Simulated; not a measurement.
# S16Sc8Mn4, a composed functional: a self-consistent calculation at fixed positions

Program: an electronic-structure code (development build), plane waves with its own PAW datasets. The cell is a slab in vacuum. It was generated, and needn't be a real material.

## Input

Lengths are in Å, energies in eV and positions fractional. Keys for the starting density, mixing and convergence are left out.

```yaml
crystal:
  lattice:
    - [7.682378, 0.0, 0.0]
    - [3.832695, 6.628938, 0.0]
    - [0.0, 0.0, 24.818862]
  atoms:
    - { symbol: S, position: [0.469967, 0.458991, 0.159772] }
    - { symbol: S, position: [0.777797, 0.834163, 0.418231] }
    - { symbol: S, position: [0.310132, 0.786221, 0.034776] }
    - { symbol: S, position: [0.621344, 0.134502, 0.289628] }
    - { symbol: S, position: [0.290853, 0.25665, 0.023797] }
    - { symbol: S, position: [0.622063, 0.614093, 0.282723] }
    - { symbol: S, position: [0.760183, 0.299037, 0.03339] }
    - { symbol: S, position: [0.131108, 0.674514, 0.275645] }
    - { symbol: S, position: [0.97597, 0.46145, 0.158306] }
    - { symbol: S, position: [0.281956, 0.828618, 0.419705] }
    - { symbol: S, position: [0.767371, 0.789882, 0.041193] }
    - { symbol: S, position: [0.123289, 0.1114, 0.275339] }
    - { symbol: S, position: [0.451454, 0.953865, 0.160614] }
    - { symbol: S, position: [0.840609, 0.228747, 0.411735] }
    - { symbol: S, position: [0.944281, 0.983831, 0.164603] }
    - { symbol: S, position: [0.283968, 0.292158, 0.415552] }
    - { symbol: Sc, position: [0.79586, 0.809582, 0.222391] }
    - { symbol: Sc, position: [0.121498, 0.132311, 0.474835] }
    - { symbol: Sc, position: [0.289538, 0.797668, 0.219086] }
    - { symbol: Sc, position: [0.625583, 0.146223, 0.469513] }
    - { symbol: Sc, position: [0.628326, 0.607899, 0.097216] }
    - { symbol: Sc, position: [0.98383, 0.958657, 0.347574] }
    - { symbol: Sc, position: [0.806166, 0.287707, 0.225141] }
    - { symbol: Sc, position: [0.117613, 0.658932, 0.47948] }
    - { symbol: Mn, position: [0.304472, 0.259367, 0.133384] }
    - { symbol: Mn, position: [0.616452, 0.636127, 0.383303] }
    - { symbol: Mn, position: [0.954961, 0.97579, 0.074566] }
    - { symbol: Mn, position: [0.275702, 0.344329, 0.311478] }
kpoints:
  mp_grid: { grid: [3, 3, 1], shift: [0.5, 0.5, 0.0] }
magnetization:
  spin_polarized: false
scf:
  occupations: { method: fermi_dirac }
  lower_state_search: "off"
hamiltonian:
  pseudopotentials: { kind: paw }
  xc: { exchange: pbe, correlation: pbe }
basis:
  ecutwfc: 420
```

## Result

- Free energy: -47129.8226 eV per cell, -1683.2079 eV per atom (its zero depends on the PAW datasets)
- Energy extrapolated to zero smearing: -47129.0034 eV per cell
- Valence electrons: 244
- k-points at the start of the run: 5
- Spin: not polarised

Electrons near each atom are the smooth valence density's integral over a sphere (radii in Å: S 1.32, Sc 1.40, Mn 1.40). The spheres may overlap, only waves up to 11 Å⁻¹ are summed, and the values aren't ionic charges.

| Atom | Electrons |
|---|---|
| S 1 | 5.32 |
| S 2 | 5.33 |
| S 3 | 5.02 |
| S 4 | 5.29 |
| S 5 | 4.79 |
| S 6 | 5.30 |
| S 7 | 5.08 |
| S 8 | 5.50 |
| S 9 | 5.30 |
| S 10 | 5.40 |
| S 11 | 5.03 |
| S 12 | 5.39 |
| S 13 | 5.46 |
| S 14 | 5.45 |
| S 15 | 5.47 |
| S 16 | 5.26 |
| Sc 17 | 9.37 |
| Sc 18 | 9.52 |
| Sc 19 | 9.65 |
| Sc 20 | 9.48 |
| Sc 21 | 9.48 |
| Sc 22 | 9.51 |
| Sc 23 | 9.51 |
| Sc 24 | 9.27 |
| Mn 25 | 14.33 |
| Mn 26 | 14.01 |
| Mn 27 | 14.14 |
| Mn 28 | 14.07 |

Long-wave Fourier components of the smooth valence density, as its integral over the cell times exp(-iG·r), in electrons:

| h k l | d, Å | Re | Im |
|---|---|---|---|
| 0 0 1 | 24.819 | -6.34 | -154 |
| 0 0 2 | 12.409 | -0.42 | -3.54 |
| 0 0 3 | 8.273 | -13.9 | -46.8 |
| 1 0 0 | 6.651 | 8.71 | -3.45 |
| 1 1 0 | 6.643 | 13.0 | 3.70 |
| 0 1 0 | 6.629 | 15.2 | -3.08 |
| 1 0 1 | 6.424 | -4.78 | 3.84 |
| 1 0 -1 | 6.424 | -2.00 | 8.02 |
| 1 1 1 | 6.417 | -0.51 | -12.5 |
| 1 1 -1 | 6.417 | -0.03 | 0.30 |
| 0 1 1 | 6.404 | -0.42 | -3.25 |
| 0 1 -1 | 6.404 | 0.48 | 5.90 |
| 0 0 4 | 6.205 | 3.78 | 6.39 |
| 1 0 2 | 5.862 | 5.35 | 0.56 |

This state isn't known to be the ground state.
